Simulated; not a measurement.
# Cu2Yb2O4, r2SCAN: a self-consistent calculation at fixed positions

Program: an electronic-structure code (development build), plane waves with its own PAW datasets. The cell is a known structure type with other elements put in, at an estimated volume. It was generated, and needn't be a real material.

## Input

Lengths are in Å, energies in eV and positions fractional. Keys for the starting density, mixing and convergence are left out.

```yaml
crystal:
  lattice:
    - [1.65170727, 2.86083753, 0.0]
    - [-1.65170727, 2.86083753, 0.0]
    - [0.0, 0.0, 11.71026788]
  atoms:
    - { symbol: Cu, position: [0.3333, 0.3334, 0.25], spin: 1.0 }
    - { symbol: Cu, position: [0.6666, 0.6667, 0.75], spin: -1.0 }
    - { symbol: Yb, position: [0.0, 0.0, 0.0], spin: 1.0 }
    - { symbol: Yb, position: [0.0, 0.0, 0.5], spin: -1.0 }
    - { symbol: O, position: [0.3333, 0.3334, 0.0895] }
    - { symbol: O, position: [0.6666, 0.6667, 0.5895] }
    - { symbol: O, position: [0.3333, 0.3334, 0.4105] }
    - { symbol: O, position: [0.6667, 0.6667, 0.9105] }
kpoints:
  mp_grid: { grid: [6, 6, 2], shift: [0.0, 0.0, 0.5] }
magnetization:
  spin_polarized: true
scf:
  occupations: { method: gaussian, width: 0.0377 }
hamiltonian:
  pseudopotentials: { kind: paw }
  xc: r2scan
basis:
  ecutwfc: 500
```

## Result

- Free energy: -43156.4034 eV per cell, -5394.5504 eV per atom (its zero depends on the PAW datasets)
- Energy extrapolated to zero smearing: -43156.4034 eV per cell
- Valence electrons: 110
- k-points at the start of the run: 36
- Spin: collinear
- Total spin moment of the cell: about 0.0 μB

Electrons near each atom are the smooth valence density's integral over a sphere (radii in Å: Cu 1.40, Yb 1.40, O 0.95). The spheres may overlap, only waves up to 11 Å⁻¹ are summed, and the values aren't ionic charges. The spin moments are the program's own, from other spheres that don't overlap.

| Atom | Electrons | Spin moment, μB |
|---|---|---|
| Cu 1 | 18.78 | 0.00 |
| Cu 2 | 18.78 | 0.00 |
| Yb 3 | 22.40 | 0.89 |
| Yb 4 | 22.40 | -0.89 |
| O 5 | 5.82 | 0.03 |
| O 6 | 5.82 | -0.03 |
| O 7 | 5.82 | -0.03 |
| O 8 | 5.82 | 0.03 |

Long-wave Fourier components of the smooth valence density, as the integral over the cell of the density times exp(-iG·r), in electrons:

| h k l | d, Å | Re | Im |
|---|---|---|---|
| 0 0 2 | 5.855 | 17.0 | 0.00 |
| 0 0 4 | 2.928 | 49.9 | 0.00 |
| 0 1 0 | 2.861 | 8.66 | 0.01 |
| 1 0 0 | 2.861 | 8.66 | -0.01 |
| 1 1 0 | 2.861 | 8.67 | 0.00 |
| 0 1 1 | 2.779 | -32.2 | 0.01 |
| 0 1 -1 | 2.779 | 32.2 | -0.01 |
| 1 0 1 | 2.779 | -32.2 | -0.01 |
| 1 0 -1 | 2.779 | 32.2 | 0.01 |
| 1 1 1 | 2.779 | 32.2 | 0.00 |
| 1 1 -1 | 2.779 | -32.2 | 0.00 |
| 0 1 2 | 2.570 | 39.5 | 0.00 |
| 0 1 -2 | 2.570 | 39.5 | 0.00 |
| 1 0 2 | 2.570 | 39.5 | 0.01 |

This state isn't known to be the ground state.
